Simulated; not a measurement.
# SiCaO4Li2, r2SCAN: a self-consistent calculation at fixed positions

Program: an electronic-structure code (development build), plane waves with its own PAW datasets. The cell is disordered. It was generated, and needn't be a real material.

## Input

Lengths are in Å, energies in eV and positions fractional. Keys for the starting density, mixing and convergence are left out.

```yaml
crystal:
  lattice:
    - [3.953521, -0.86294, -0.411155]
    - [-0.720167, 4.42202, 0.535167]
    - [-0.594582, 0.234529, 5.530351]
  atoms:
    - { symbol: Si, position: [0.230643, 0.389467, 0.399671] }
    - { symbol: Ca, position: [0.962305, 0.723768, 0.618691] }
    - { symbol: O, position: [0.669382, 0.144382, 0.704466] }
    - { symbol: O, position: [0.856754, 0.4753, 0.124081] }
    - { symbol: O, position: [0.419301, 0.478827, 0.078371] }
    - { symbol: O, position: [0.227782, 0.310355, 0.773565] }
    - { symbol: Li, position: [0.92668, 0.97147, 0.043151] }
    - { symbol: Li, position: [0.52896, 0.056193, 0.316447] }
kpoints:
  mp_grid: { grid: [5, 4, 4], shift: [0.5, 0.5, 0.0] }
magnetization:
  spin_polarized: false
scf:
  occupations: { method: cold, width: 0.0133 }
  lower_state_search: "off"
hamiltonian:
  pseudopotentials: { kind: paw }
  xc: r2scan
basis:
  ecutwfc: 500
```

## Result

- Free energy: -5139.3482 eV per cell, -642.4185 eV per atom (its zero depends on the PAW datasets)
- Energy extrapolated to zero smearing: -5139.3482 eV per cell
- Valence electrons: 44
- k-points at the start of the run: 40
- Spin: not polarised

Electrons near each atom are the smooth valence density's integral over a sphere (radii in Å: Si 1.40, Ca 1.40, O 0.95, Li 1.40). The spheres may overlap, only waves up to 11 Å⁻¹ are summed, and the values aren't ionic charges.

| Atom | Electrons |
|---|---|
| Si 1 | 3.57 |
| Ca 2 | 8.52 |
| O 3 | 5.48 |
| O 4 | 5.54 |
| O 5 | 5.47 |
| O 6 | 5.49 |
| Li 7 | 2.93 |
| Li 8 | 3.08 |

Long-wave Fourier components of the smooth valence density, as the integral over the cell of the density times exp(-iG·r), in electrons:

| h k l | d, Å | Re | Im |
|---|---|---|---|
| 0 0 1 | 5.408 | 1.25 | 5.36 |
| 0 1 0 | 4.159 | -7.24 | -5.12 |
| 1 0 0 | 3.721 | 3.45 | 2.15 |
| 0 1 1 | 3.481 | -3.94 | 0.52 |
| 1 -1 0 | 3.437 | 1.37 | -3.11 |
| 1 0 -1 | 3.326 | -3.57 | -3.89 |
| 1 -1 -1 | 3.272 | 4.72 | 2.66 |
| 0 1 -1 | 3.140 | -7.83 | -7.72 |
| 1 0 1 | 2.858 | -1.28 | 2.43 |
| 0 0 2 | 2.704 | -4.14 | -12.4 |
| 1 -1 1 | 2.632 | 4.15 | 4.21 |
| 1 -1 -2 | 2.422 | 10.5 | -1.87 |
| 1 1 0 | 2.388 | -3.03 | 9.32 |
| 0 1 2 | 2.386 | 1.42 | 12.2 |

This state isn't known to be the ground state.
